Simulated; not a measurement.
# Cd4Te4In4, r2SCAN: a self-consistent calculation at fixed positions

Program: an electronic-structure code (development build), plane waves with its own PAW datasets. The cell is a known structure type with other elements put in, at an estimated volume. It was generated, and needn't be a real material.

## Input

Lengths are in Å, energies in eV and positions fractional. Keys for the starting density, mixing and convergence are left out.

```yaml
crystal:
  lattice:
    - [7.588468, 0.0, 0.0]
    - [0.0, 7.264295, 0.0]
    - [-3.589977, 0.0, 7.036613]
  atoms:
    - { symbol: Cd, position: [0.34, 0.3867, 0.6053] }
    - { symbol: Cd, position: [0.66, 0.8867, 0.8947] }
    - { symbol: Cd, position: [0.66, 0.6133, 0.3947] }
    - { symbol: Cd, position: [0.34, 0.1133, 0.1053] }
    - { symbol: Te, position: [0.8127, 0.3585, 0.0662] }
    - { symbol: Te, position: [0.1873, 0.8585, 0.4338] }
    - { symbol: Te, position: [0.1873, 0.6415, 0.9338] }
    - { symbol: Te, position: [0.8127, 0.1415, 0.5662] }
    - { symbol: In, position: [0.0378, 0.1956, 0.3896] }
    - { symbol: In, position: [0.9622, 0.6956, 0.1104] }
    - { symbol: In, position: [0.9622, 0.8044, 0.6104] }
    - { symbol: In, position: [0.0378, 0.3044, 0.8896] }
kpoints:
  mp_grid: { grid: [3, 3, 3], shift: [0.0, 0.0, 0.5] }
magnetization:
  spin_polarized: false
scf:
  occupations: { method: fermi_dirac }
  lower_state_search: "off"
hamiltonian:
  pseudopotentials: { kind: paw }
  xc: r2scan
basis:
  ecutwfc: 500
```

## Result

- Free energy: -83495.6798 eV per cell, -6957.9733 eV per atom (its zero depends on the PAW datasets)
- Energy extrapolated to zero smearing: -83495.5825 eV per cell
- Valence electrons: 196
- k-points at the start of the run: 10
- Spin: not polarised

Electrons near each atom are the smooth valence density's integral over a sphere (radii in Å: Cd 1.40, Te 1.40, In 1.40). The spheres may overlap, only waves up to 11 Å⁻¹ are summed, and the values aren't ionic charges.

| Atom | Electrons |
|---|---|
| Cd 1 | 18.68 |
| Cd 2 | 18.68 |
| Cd 3 | 18.68 |
| Cd 4 | 18.68 |
| Te 5 | 14.28 |
| Te 6 | 14.28 |
| Te 7 | 14.28 |
| Te 8 | 14.28 |
| In 9 | 11.73 |
| In 10 | 11.73 |
| In 11 | 11.73 |
| In 12 | 11.73 |

Long-wave Fourier components of the smooth valence density, as its integral over the cell times exp(-iG·r), in electrons:

| h k l | d, Å | Re | Im |
|---|---|---|---|
| 1 0 0 | 6.760 | 26.9 | 0.00 |
| 0 1 1 | 5.054 | 0.29 | 0.00 |
| 0 1 -1 | 5.054 | 0.29 | 0.00 |
| 1 1 0 | 4.949 | -9.91 | 0.00 |
| 1 -1 0 | 4.949 | 9.91 | 0.00 |
| 1 1 -1 | 4.884 | -2.56 | 0.00 |
| 1 -1 -1 | 4.884 | -2.56 | 0.00 |
| 1 0 -2 | 3.939 | 21.5 | 0.00 |
| 0 2 0 | 3.632 | -27.5 | 0.00 |
| 1 1 1 | 3.532 | -71.9 | 0.00 |
| 1 -1 1 | 3.532 | -71.9 | 0.00 |
| 0 0 2 | 3.518 | 49.9 | 0.00 |
| 1 1 -2 | 3.463 | -30.1 | 0.00 |
| 1 -1 -2 | 3.463 | 30.1 | 0.00 |

This state isn't known to be the ground state.
